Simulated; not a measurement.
# Ca6Ni2Sn7, PBE: a self-consistent calculation at fixed positions

Program: an electronic-structure code (development build), plane waves with its own PAW datasets. The cell is a known structure type with other elements put in, then strained and with its atoms displaced. It was generated, and needn't be a real material.

## Input

Lengths are in Å, energies in eV and positions fractional. Keys for the starting density, mixing and convergence are left out.

```yaml
crystal:
  lattice:
    - [-0.032494, 4.601155, 0.009469]
    - [7.324113, -2.351329, -0.012226]
    - [0.893363, -0.031728, -12.284524]
  atoms:
    - { symbol: Ca, position: [0.65009, 0.285406, 0.004051] }
    - { symbol: Ca, position: [0.262442, 0.68725, 0.018035] }
    - { symbol: Ca, position: [0.414656, 0.939928, 0.68368] }
    - { symbol: Ca, position: [0.539191, 0.051033, 0.297612] }
    - { symbol: Ca, position: [0.121872, 0.386042, 0.711875] }
    - { symbol: Ca, position: [0.849373, 0.596185, 0.279362] }
    - { symbol: Ni, position: [0.842333, 0.67041, 0.61873], spin: 2.0 }
    - { symbol: Ni, position: [0.188618, 0.351619, 0.393929], spin: 2.0 }
    - { symbol: Sn, position: [0.863528, 0.640459, 0.795596] }
    - { symbol: Sn, position: [0.249812, 0.407946, 0.182336] }
    - { symbol: Sn, position: [0.958746, 0.978404, 0.882278] }
    - { symbol: Sn, position: [0.906298, 0.957063, 0.11533] }
    - { symbol: Sn, position: [0.672798, 0.363682, 0.536232] }
    - { symbol: Sn, position: [0.309059, 0.673332, 0.476829] }
    - { symbol: Sn, position: [0.99499, 0.026715, 0.511177] }
kpoints:
  mp_grid: { grid: [4, 3, 2], shift: [0.5, 0.5, 0.0] }
magnetization:
  spin_polarized: true
scf:
  occupations: { method: fermi_dirac }
hamiltonian:
  pseudopotentials: { kind: paw }
  xc: pbe
basis:
  ecutwfc: 420
```

## Result

- Free energy: -64755.7721 eV per cell, -4317.0515 eV per atom (its zero depends on the PAW datasets)
- Energy extrapolated to zero smearing: -64755.6281 eV per cell
- Valence electrons: 194
- k-points at the start of the run: 12
- Spin: collinear, with every site's spin moment under 0.01 μB

Electrons near each atom are the smooth valence density's integral over a sphere (radii in Å: Ca 1.40, Ni 1.38, Sn 1.40). The spheres may overlap, only waves up to 11 Å⁻¹ are summed, and the values aren't ionic charges.

| Atom | Electrons |
|---|---|
| Ca 1 | 8.36 |
| Ca 2 | 8.47 |
| Ca 3 | 8.46 |
| Ca 4 | 8.35 |
| Ca 5 | 8.47 |
| Ca 6 | 8.49 |
| Ni 7 | 17.86 |
| Ni 8 | 17.48 |
| Sn 9 | 12.58 |
| Sn 10 | 12.40 |
| Sn 11 | 12.29 |
| Sn 12 | 12.29 |
| Sn 13 | 12.28 |
| Sn 14 | 12.25 |
| Sn 15 | 12.21 |

Long-wave Fourier components of the smooth valence density, as its integral over the cell times exp(-iG·r), in electrons:

| h k l | d, Å | Re | Im |
|---|---|---|---|
| 0 0 1 | 12.284 | -29.0 | 2.06 |
| 0 1 0 | 7.288 | -16.7 | 7.98 |
| 0 1 1 | 6.480 | -4.71 | 6.63 |
| 0 0 2 | 6.142 | 12.6 | -11.2 |
| 0 1 -1 | 6.075 | 41.8 | -0.28 |
| 0 1 2 | 4.876 | 19.6 | -2.62 |
| 0 1 -2 | 4.535 | -6.34 | -6.49 |
| 1 -1 0 | 4.405 | 16.8 | -1.02 |
| 1 0 0 | 4.370 | 33.7 | 1.95 |
| 1 -1 -1 | 4.181 | -26.1 | 3.08 |
| 1 0 1 | 4.141 | -20.5 | 17.8 |
| 1 -1 1 | 4.112 | 26.9 | -0.11 |
| 0 0 3 | 4.095 | -6.94 | -1.72 |
| 1 0 -1 | 4.094 | 22.0 | -5.83 |

This state isn't known to be the ground state.
